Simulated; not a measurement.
# Ni2Ta, PBE: a self-consistent calculation at fixed positions

Program: an electronic-structure code (development build), plane waves with its own PAW datasets. The cell matches entry 1522278 of the Crystallography Open Database, at 1.029 times its volume per atom.

## Input

Lengths are in Å, energies in eV and positions fractional. Keys for the starting density, mixing and convergence are left out.

```yaml
crystal:
  lattice:
    - [0.0, 3.19055, 0.0]
    - [3.19055, 0.0, 0.0]
    - [1.595275, 1.595275, -4.013429]
  atoms:
    - { symbol: Ni, position: [0.333, 0.333, 0.334] }
    - { symbol: Ni, position: [0.667, 0.667, 0.666] }
    - { symbol: Ta, position: [0.0, 0.0, 0.0] }
kpoints:
  mp_grid: { grid: [6, 6, 5], shift: [0.0, 0.0, 0.0] }
magnetization:
  spin_polarized: false
scf:
  occupations: { method: fermi_dirac }
  lower_state_search: "off"
hamiltonian:
  pseudopotentials: { kind: paw }
  xc: pbe
basis:
  ecutwfc: 420
```

## Result

- Free energy: -21612.7298 eV per cell, -7204.2433 eV per atom (its zero depends on the PAW datasets)
- Energy extrapolated to zero smearing: -21612.7044 eV per cell
- Valence electrons: 49
- k-points at the start of the run: 55
- Spin: not polarised

Electrons near each atom are the smooth valence density's integral over a sphere (radii in Å: Ni 1.38, Ta 1.40). The spheres may overlap, only waves up to 11 Å⁻¹ are summed, and the values aren't ionic charges.

| Atom | Electrons |
|---|---|
| Ni 1 | 17.92 |
| Ni 2 | 17.92 |
| Ta 3 | 11.30 |

Long-wave Fourier components of the smooth valence density, as its integral over the cell times exp(-iG·r), in electrons:

| h k l | d, Å | Re | Im |
|---|---|---|---|
| 0 0 1 | 4.013 | -6.73 | 0.00 |
| 0 1 0 | 2.965 | -7.09 | 0.00 |
| 0 1 1 | 2.965 | -7.09 | 0.00 |
| 1 0 0 | 2.965 | -7.09 | 0.00 |
| 1 0 1 | 2.965 | -7.09 | 0.00 |
| 1 1 1 | 2.256 | 27.2 | 0.00 |
| 1 -1 0 | 2.256 | 27.2 | 0.00 |
| 0 1 2 | 2.050 | 24.9 | 0.00 |
| 0 1 -1 | 2.050 | 24.9 | 0.00 |
| 1 0 2 | 2.050 | 24.9 | 0.00 |
| 1 0 -1 | 2.050 | 24.9 | 0.00 |
| 0 0 2 | 2.007 | -6.96 | 0.00 |
| 1 1 0 | 1.967 | -7.00 | 0.00 |
| 1 1 2 | 1.967 | -7.00 | 0.00 |

This state isn't known to be the ground state.
